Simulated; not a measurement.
# Ge2BLi4, a composed functional: a self-consistent calculation at fixed positions

Program: an electronic-structure code (development build), plane waves with its own PAW datasets. The cell is strained, with displaced atoms. It was generated, and needn't be a real material.

## Input

Lengths are in Å, energies in eV and positions fractional. Keys for the starting density, mixing and convergence are left out.

```yaml
crystal:
  lattice:
    - [4.297206, -0.003816, -0.016913]
    - [-2.151908, 3.742486, 0.022497]
    - [-2.172859, 1.270965, 5.958443]
  atoms:
    - { symbol: Ge, position: [0.392525, 0.588618, 0.229644] }
    - { symbol: Ge, position: [0.2582, 0.730858, 0.802227] }
    - { symbol: B, position: [0.120911, 0.869772, 0.379607] }
    - { symbol: Li, position: [0.844169, 0.166183, 0.49855] }
    - { symbol: Li, position: [0.687208, 0.293923, 0.08837] }
    - { symbol: Li, position: [0.019774, 0.010968, 0.005995] }
    - { symbol: Li, position: [0.550395, 0.469104, 0.617279] }
kpoints:
  mp_grid: { grid: [3, 3, 2], shift: [0, 0, 0] }
magnetization:
  spin_polarized: false
scf:
  occupations: { method: fermi_dirac }
hamiltonian:
  pseudopotentials: { kind: paw }
  xc:
    exchange: pbe
    correlation: pbe
    exx: { coeff: 0.365, omega: 0.248 }
basis:
  ecutwfc: 420
```

## Result

The hybrid ran on the mesh above. Its free energy and density were then corrected to a 5×5×3 mesh, by adding the change that a PBE run showed between the two meshes.

- Free energy: -9566.3115 eV per cell, -1366.6159 eV per atom (its zero depends on the PAW datasets)
- Valence electrons: 43
- k-points at the start of the run: 10
- Spin: not polarised

Electrons near each atom are the smooth valence density's integral over a sphere (radii in Å: Ge 1.40, B 1.15, Li 1.40). The spheres may overlap, only waves up to 11 Å⁻¹ are summed, and the values aren't ionic charges.

| Atom | Electrons |
|---|---|
| Ge 1 | 12.97 |
| Ge 2 | 12.93 |
| B 3 | 2.28 |
| Li 4 | 2.77 |
| Li 5 | 2.90 |
| Li 6 | 2.96 |
| Li 7 | 2.99 |

Long-wave Fourier components of the smooth valence density, as its integral over the cell times exp(-iG·r), in electrons:

| h k l | d, Å | Re | Im |
|---|---|---|---|
| 0 0 1 | 5.945 | 4.16 | -1.88 |
| 1 -1 -1 | 3.658 | -9.80 | 12.4 |
| 0 1 0 | 3.655 | -8.68 | 13.3 |
| 1 0 0 | 3.643 | -7.17 | -14.6 |
| 0 1 1 | 3.459 | -4.60 | 9.10 |
| 1 0 -1 | 3.440 | -3.56 | -9.93 |
| 1 -1 0 | 3.428 | -5.45 | 9.40 |
| 0 0 2 | 2.973 | -12.2 | 1.22 |
| 1 -1 -2 | 2.875 | 4.31 | -2.08 |
| 0 1 -1 | 2.855 | 3.82 | -2.04 |
| 1 0 1 | 2.854 | 2.75 | 1.44 |
| 0 1 2 | 2.591 | 3.68 | -9.88 |
| 1 0 -2 | 2.580 | 2.73 | 9.94 |
| 1 -1 1 | 2.564 | 3.96 | -9.06 |

This state isn't known to be the ground state.
